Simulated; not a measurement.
# O3PbTi, r2SCAN: a self-consistent calculation at fixed positions

Program: an electronic-structure code (development build), plane waves with its own PAW datasets. The cell is disordered. It was generated, and needn't be a real material.

## Input

Lengths are in Å, energies in eV and positions fractional. Keys for the starting density, mixing and convergence are left out.

```yaml
crystal:
  lattice:
    - [3.580458, 0.228578, -0.70655]
    - [-0.420942, 4.017621, 0.32327]
    - [0.074857, 0.407183, 4.672424]
  atoms:
    - { symbol: O, position: [0.788785, 0.429915, 0.811178] }
    - { symbol: O, position: [0.061056, 0.520785, 0.512669] }
    - { symbol: O, position: [0.042346, 0.058547, 0.10458] }
    - { symbol: Pb, position: [0.35433, 0.580311, 0.069701] }
    - { symbol: Ti, position: [0.685586, 0.002144, 0.505121] }
kpoints:
  mp_grid: { grid: [5, 5, 4], shift: [0.0, 0.0, 0.5] }
magnetization:
  spin_polarized: false
scf:
  occupations: { method: fermi_dirac, width: 0.0121 }
  lower_state_search: "off"
hamiltonian:
  pseudopotentials: { kind: paw }
  xc: r2scan
basis:
  ecutwfc: 500
```

## Result

- Free energy: -16124.8147 eV per cell, -3224.9629 eV per atom (its zero depends on the PAW datasets)
- Energy extrapolated to zero smearing: -16124.8132 eV per cell
- Valence electrons: 44
- k-points at the start of the run: 50
- Spin: not polarised

Electrons near each atom are the smooth valence density's integral over a sphere (radii in Å: O 0.95, Pb 1.40, Ti 1.40). The spheres may overlap, only waves up to 11 Å⁻¹ are summed, and the values aren't ionic charges.

| Atom | Electrons |
|---|---|
| O 1 | 5.54 |
| O 2 | 5.50 |
| O 3 | 5.54 |
| Pb 4 | 12.04 |
| Ti 5 | 10.36 |

Long-wave Fourier components of the smooth valence density, as the integral over the cell of the density times exp(-iG·r), in electrons:

| h k l | d, Å | Re | Im |
|---|---|---|---|
| 0 0 1 | 4.564 | 1.03 | -2.08 |
| 0 1 0 | 3.996 | -4.56 | 1.15 |
| 1 0 0 | 3.601 | 1.87 | 2.11 |
| 0 1 1 | 3.272 | -5.05 | -2.76 |
| 1 0 -1 | 3.085 | 5.70 | -10.3 |
| 0 1 -1 | 2.797 | -8.47 | 4.24 |
| 1 -1 0 | 2.713 | -3.98 | 10.9 |
| 1 1 0 | 2.639 | 4.10 | 4.15 |
| 1 0 1 | 2.624 | -7.83 | -8.07 |
| 1 -1 -1 | 2.612 | 4.03 | 3.54 |
| 1 1 -1 | 2.302 | 9.74 | -4.56 |
| 0 0 2 | 2.282 | 10.8 | -5.96 |
| 1 1 1 | 2.268 | 14.4 | -11.4 |
| 0 1 2 | 2.131 | 3.98 | 1.00 |

This state isn't known to be the ground state.
